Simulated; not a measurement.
# RbSb, PBE: a self-consistent calculation at fixed positions

Program: an electronic-structure code (development build), plane waves with its own PAW datasets. The cell is a known structure type with other elements put in, then strained and with its atoms displaced. It was generated, and needn't be a real material.

## Input

Lengths are in Å, energies in eV and positions fractional. Keys for the starting density, mixing and convergence are left out.

```yaml
crystal:
  lattice:
    - [3.697869, -0.012605, 0.00298]
    - [-0.012605, 3.692187, -0.003176]
    - [0.00298, -0.003176, 3.703077]
  atoms:
    - { symbol: Rb, position: [0.046433, 0.96256, 0.998361] }
    - { symbol: Sb, position: [0.524127, 0.533002, 0.568852] }
kpoints:
  mp_grid: { grid: [5, 5, 5], shift: [0.5, 0.0, 0.0] }
magnetization:
  spin_polarized: false
scf:
  occupations: { method: fermi_dirac }
  lower_state_search: "off"
hamiltonian:
  pseudopotentials: { kind: paw }
  xc: pbe
basis:
  ecutwfc: 420
```

## Result

- Free energy: -9750.1143 eV per cell, -4875.0571 eV per atom (its zero depends on the PAW datasets)
- Energy extrapolated to zero smearing: -9750.0944 eV per cell
- Valence electrons: 24
- k-points at the start of the run: 63
- Spin: not polarised

Electrons near each atom are the smooth valence density's integral over a sphere (radii in Å: Rb 1.40, Sb 1.40). The spheres may overlap, only waves up to 11 Å⁻¹ are summed, and the values aren't ionic charges.

| Atom | Electrons |
|---|---|
| Rb 1 | 7.70 |
| Sb 2 | 13.16 |

Long-wave Fourier components of the smooth valence density, as its integral over the cell times exp(-iG·r), in electrons:

| h k l | d, Å | Re | Im |
|---|---|---|---|
| 0 0 1 | 3.703 | -4.19 | 4.39 |
| 1 0 0 | 3.698 | -5.28 | 0.07 |
| 0 1 0 | 3.692 | -5.06 | 3.34 |
| 1 -1 0 | 2.622 | 10.8 | -1.25 |
| 1 0 1 | 2.619 | 9.77 | -5.27 |
| 0 1 -1 | 2.617 | 10.9 | 2.49 |
| 1 0 -1 | 2.615 | 10.7 | 1.19 |
| 0 1 1 | 2.612 | 9.51 | -3.87 |
| 1 1 0 | 2.604 | 10.6 | -2.93 |
| 1 -1 1 | 2.142 | -3.84 | 1.17 |
| 1 -1 -1 | 2.137 | -3.56 | -4.15 |
| 1 1 -1 | 2.130 | -3.96 | -0.61 |
| 1 1 1 | 2.130 | -2.11 | 4.36 |
| 0 0 2 | 1.851 | 4.85 | -4.03 |

This state isn't known to be the ground state.
